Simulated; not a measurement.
# Ni4Te8, PBE: a self-consistent calculation at fixed positions

Program: an electronic-structure code (development build), plane waves with its own PAW datasets. The cell is a slab in vacuum. It was generated, and needn't be a real material.

## Input

Lengths are in Å, energies in eV and positions fractional. Keys for the starting density, mixing and convergence are left out.

```yaml
crystal:
  lattice:
    - [14.010748, 0.0, 0.0]
    - [0.061837, 6.21904, 0.0]
    - [0.0, 0.0, 14.926072]
  atoms:
    - { symbol: Ni, position: [0.69853, 0.990224, 0.148135] }
    - { symbol: Ni, position: [0.397766, 0.002777, 0.043402] }
    - { symbol: Ni, position: [0.20412, 0.486868, 0.131977] }
    - { symbol: Ni, position: [0.901462, 0.49067, 0.045311] }
    - { symbol: Te, position: [0.029109, 0.368596, 0.168799] }
    - { symbol: Te, position: [0.777403, 0.609248, 0.160281] }
    - { symbol: Te, position: [0.833072, 0.126764, 0.027908] }
    - { symbol: Te, position: [0.579889, 0.875794, 0.02386] }
    - { symbol: Te, position: [0.383233, 0.615097, 0.108583] }
    - { symbol: Te, position: [0.626723, 0.384681, 0.120798] }
    - { symbol: Te, position: [0.969516, 0.889453, 0.07093] }
    - { symbol: Te, position: [0.229764, 0.114201, 0.072419] }
kpoints:
  mp_grid: { grid: [2, 3, 1], shift: [0.5, 0.5, 0.0] }
magnetization:
  spin_polarized: false
scf:
  occupations: { method: methfessel_paxton, width: 0.0471 }
  lower_state_search: "off"
hamiltonian:
  pseudopotentials: { kind: paw }
  xc: pbe
basis:
  ecutwfc: 420
```

## Result

- Free energy: -79192.6454 eV per cell, -6599.3871 eV per atom (its zero depends on the PAW datasets)
- Energy extrapolated to zero smearing: -79192.6457 eV per cell
- Valence electrons: 200
- k-points at the start of the run: 3
- Spin: not polarised

Electrons near each atom are the smooth valence density's integral over a sphere (radii in Å: Ni 1.38, Te 1.40). The spheres may overlap, only waves up to 11 Å⁻¹ are summed, and the values aren't ionic charges.

| Atom | Electrons |
|---|---|
| Ni 1 | 17.35 |
| Ni 2 | 17.30 |
| Ni 3 | 17.28 |
| Ni 4 | 17.48 |
| Te 5 | 13.99 |
| Te 6 | 14.15 |
| Te 7 | 14.20 |
| Te 8 | 13.99 |
| Te 9 | 13.95 |
| Te 10 | 14.05 |
| Te 11 | 14.13 |
| Te 12 | 14.02 |

Long-wave Fourier components of the smooth valence density, as its integral over the cell times exp(-iG·r), in electrons:

| h k l | d, Å | Re | Im |
|---|---|---|---|
| 0 0 1 | 14.926 | 155 | -103 |
| 1 0 0 | 14.010 | 6.48 | 21.0 |
| 1 0 1 | 10.215 | 12.1 | 7.17 |
| 1 0 -1 | 10.215 | -8.32 | 20.8 |
| 0 0 2 | 7.463 | 57.8 | -137 |
| 2 0 0 | 7.005 | -16.4 | 14.5 |
| 1 0 2 | 6.587 | 2.45 | -3.39 |
| 1 0 -2 | 6.587 | -12.9 | 6.39 |
| 2 0 1 | 6.341 | -13.5 | 38.5 |
| 2 0 -1 | 6.341 | -1.24 | 3.23 |
| 0 1 0 | 6.219 | -0.23 | -3.44 |
| 0 1 1 | 5.741 | 7.86 | 15.6 |
| 0 1 -1 | 5.741 | 13.8 | -18.9 |
| 1 1 0 | 5.705 | -31.3 | -8.20 |

This state isn't known to be the ground state.
